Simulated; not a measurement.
# LuSi2Ru2, PBE: a self-consistent calculation at fixed positions

Program: an electronic-structure code (development build), plane waves with its own PAW datasets. The cell matches entry 1538190 of the Crystallography Open Database, at 0.972 times its volume per atom.

## Input

Lengths are in Å, energies in eV and positions fractional. Keys for the starting density, mixing and convergence are left out.

```yaml
crystal:
  lattice:
    - [0.0, 4.096303, 0.0]
    - [4.096303, 0.0, 0.0]
    - [2.048151, 2.048151, -4.663597]
  atoms:
    - { symbol: Lu, position: [0.0, 0.0, 0.0] }
    - { symbol: Si, position: [0.378, 0.378, 0.244] }
    - { symbol: Si, position: [0.622, 0.622, 0.756] }
    - { symbol: Ru, position: [0.75, 0.25, 0.5] }
    - { symbol: Ru, position: [0.25, 0.75, 0.5] }
kpoints:
  mp_grid: { grid: [5, 5, 4], shift: [0.5, 0.5, 0.5] }
magnetization:
  spin_polarized: false
scf:
  occupations: { method: fermi_dirac }
  lower_state_search: "off"
hamiltonian:
  pseudopotentials: { kind: paw }
  xc: pbe
basis:
  ecutwfc: 420
```

## Result

- Free energy: -27765.5782 eV per cell, -5553.1156 eV per atom (its zero depends on the PAW datasets)
- Energy extrapolated to zero smearing: -27765.5338 eV per cell
- Valence electrons: 65
- k-points at the start of the run: 30
- Spin: not polarised

Electrons near each atom are the smooth valence density's integral over a sphere (radii in Å: Lu 1.40, Si 1.40, Ru 1.40). The spheres may overlap, only waves up to 11 Å⁻¹ are summed, and the values aren't ionic charges.

| Atom | Electrons |
|---|---|
| Lu 1 | 22.88 |
| Si 2 | 4.17 |
| Si 3 | 4.17 |
| Ru 4 | 15.55 |
| Ru 5 | 15.55 |

Long-wave Fourier components of the smooth valence density, as its integral over the cell times exp(-iG·r), in electrons:

| h k l | d, Å | Re | Im |
|---|---|---|---|
| 0 0 1 | 4.664 | -4.74 | 0.00 |
| 0 1 0 | 3.751 | 16.6 | 0.00 |
| 0 1 1 | 3.751 | 16.6 | 0.00 |
| 1 0 0 | 3.751 | 16.6 | 0.00 |
| 1 0 1 | 3.751 | 16.6 | 0.00 |
| 1 1 1 | 2.897 | 0.06 | 0.00 |
| 1 -1 0 | 2.897 | 0.06 | 0.00 |
| 0 1 2 | 2.477 | 15.8 | 0.00 |
| 1 0 2 | 2.477 | 15.8 | 0.00 |
| 0 1 -1 | 2.477 | 15.8 | 0.00 |
| 1 0 -1 | 2.477 | 15.8 | 0.00 |
| 1 1 2 | 2.461 | 30.7 | 0.00 |
| 1 1 0 | 2.461 | 30.6 | 0.00 |
| 1 -1 1 | 2.461 | 30.7 | 0.00 |

This state isn't known to be the ground state.
